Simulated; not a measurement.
# Lu2Zn2, PBE: a self-consistent calculation at fixed positions

Program: an electronic-structure code (development build), plane waves with its own PAW datasets. The cell is strained, with displaced atoms. It was generated, and needn't be a real material.

## Input

Lengths are in Å, energies in eV and positions fractional. Keys for the starting density, mixing and convergence are left out.

```yaml
crystal:
  lattice:
    - [3.738207, -0.125884, -3.618746]
    - [-0.011519, 3.488193, 0.114365]
    - [3.588595, 0.102846, 3.469134]
  atoms:
    - { symbol: Lu, position: [0.004576, 0.003353, 0.972799] }
    - { symbol: Lu, position: [0.48854, 0.016342, 0.51895] }
    - { symbol: Zn, position: [0.005282, 0.491732, 0.506027] }
    - { symbol: Zn, position: [0.4849, 0.523904, 0.991686] }
kpoints:
  mp_grid: { grid: [4, 5, 4], shift: [0.0, 0.5, 0.0] }
magnetization:
  spin_polarized: false
scf:
  occupations: { method: fermi_dirac, width: 0.0638 }
  lower_state_search: "off"
hamiltonian:
  pseudopotentials: { kind: paw }
  xc: pbe
basis:
  ecutwfc: 420
```

## Result

- Free energy: -36103.9895 eV per cell, -9025.9974 eV per atom (its zero depends on the PAW datasets)
- Energy extrapolated to zero smearing: -36103.9704 eV per cell
- Valence electrons: 74
- k-points at the start of the run: 42
- Spin: not polarised

Electrons near each atom are the smooth valence density's integral over a sphere (radii in Å: Lu 1.40, Zn 1.40). The spheres may overlap, only waves up to 11 Å⁻¹ are summed, and the values aren't ionic charges.

| Atom | Electrons |
|---|---|
| Lu 1 | 22.81 |
| Lu 2 | 22.81 |
| Zn 3 | 11.25 |
| Zn 4 | 11.24 |

Long-wave Fourier components of the smooth valence density, as its integral over the cell times exp(-iG·r), in electrons:

| h k l | d, Å | Re | Im |
|---|---|---|---|
| 1 0 0 | 5.195 | 0.09 | -3.52 |
| 0 0 1 | 4.985 | -0.17 | 7.10 |
| 1 0 1 | 3.661 | 19.2 | 1.09 |
| 1 0 -1 | 3.536 | 18.2 | -0.60 |
| 0 1 0 | 3.483 | 18.8 | -1.40 |
| 1 -1 0 | 2.963 | 0.04 | -0.34 |
| 0 1 1 | 2.914 | 0.26 | 7.14 |
| 1 1 0 | 2.827 | -0.02 | -0.94 |
| 0 1 -1 | 2.799 | -0.17 | -1.03 |
| 2 0 0 | 2.597 | 46.3 | 2.29 |
| 1 -1 -1 | 2.566 | 45.2 | 2.84 |
| 1 -1 1 | 2.529 | 45.1 | 4.62 |
| 1 1 1 | 2.518 | 45.3 | -0.60 |
| 0 0 2 | 2.493 | 43.9 | 1.72 |

This state isn't known to be the ground state.
